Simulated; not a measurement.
# Rh2Sn2, LDA with spin-orbit coupling: a self-consistent calculation at fixed positions

Program: an electronic-structure code (development build), plane waves with its own PAW datasets. The cell matches entry 9008915 of the Crystallography Open Database, at 1.041 times its volume per atom.

## Input

Lengths are in Å, energies in eV and positions fractional. Keys for the starting density, mixing and convergence are left out.

```yaml
crystal:
  lattice:
    - [4.39849808, 0.0, 0.0]
    - [-2.19924904, 3.80921082, 0.0]
    - [0.0, 0.0, 5.62987484]
  atoms:
    - { symbol: Rh, position: [0.0, 0.0, 0.0], spin: 1, spin_axis: [0.0, 0.0, 1.0] }
    - { symbol: Rh, position: [0.0, 0.0, 0.5], spin: 1, spin_axis: [0.0, 0.0, 1.0] }
    - { symbol: Sn, position: [0.33333, 0.66667, 0.25] }
    - { symbol: Sn, position: [0.66666, 0.33333, 0.75] }
kpoints:
  mp_grid: { grid: [5, 5, 3], shift: [0.0, 0.0, 0.5] }
magnetization:
  noncollinear: true
  spin_orbit: true
scf:
  occupations: { method: fermi_dirac }
hamiltonian:
  pseudopotentials: { kind: paw_fr }
  xc: lda
basis:
  ecutwfc: 420
```

## Result

- Free energy: -24323.9620 eV per cell, -6080.9905 eV per atom (its zero depends on the PAW datasets)
- Energy extrapolated to zero smearing: -24323.9156 eV per cell
- Valence electrons: 62
- k-points at the start of the run: 10
- Spin: spinor wavefunctions, with every site's spin moment under 0.01 μB

Electrons near each atom are the smooth valence density's integral over a sphere (radii in Å: Rh 1.40, Sn 1.40). The spheres may overlap, only waves up to 11 Å⁻¹ are summed, and the values aren't ionic charges.

| Atom | Electrons |
|---|---|
| Rh 1 | 16.07 |
| Rh 2 | 16.07 |
| Sn 3 | 12.13 |
| Sn 4 | 12.13 |

Long-wave Fourier components of the smooth valence density, as the integral over the cell of the density times exp(-iG·r), in electrons:

| h k l | d, Å | Re | Im |
|---|---|---|---|
| 0 1 0 | 3.809 | 15.6 | 0.00 |
| 1 0 0 | 3.809 | 15.6 | 0.00 |
| 1 -1 0 | 3.809 | 15.6 | 0.00 |
| 0 1 1 | 3.155 | 14.6 | 0.00 |
| 0 1 -1 | 3.155 | -14.6 | 0.00 |
| 1 0 1 | 3.155 | -14.6 | 0.00 |
| 1 0 -1 | 3.155 | 14.6 | 0.00 |
| 1 -1 1 | 3.155 | 14.6 | 0.00 |
| 1 -1 -1 | 3.155 | -14.6 | 0.00 |
| 0 0 2 | 2.815 | 4.74 | 0.00 |
| 0 1 2 | 2.264 | 22.0 | 0.00 |
| 0 1 -2 | 2.264 | 22.0 | 0.00 |
| 1 0 2 | 2.264 | 22.0 | 0.00 |
| 1 0 -2 | 2.264 | 22.0 | 0.00 |

This state isn't known to be the ground state.
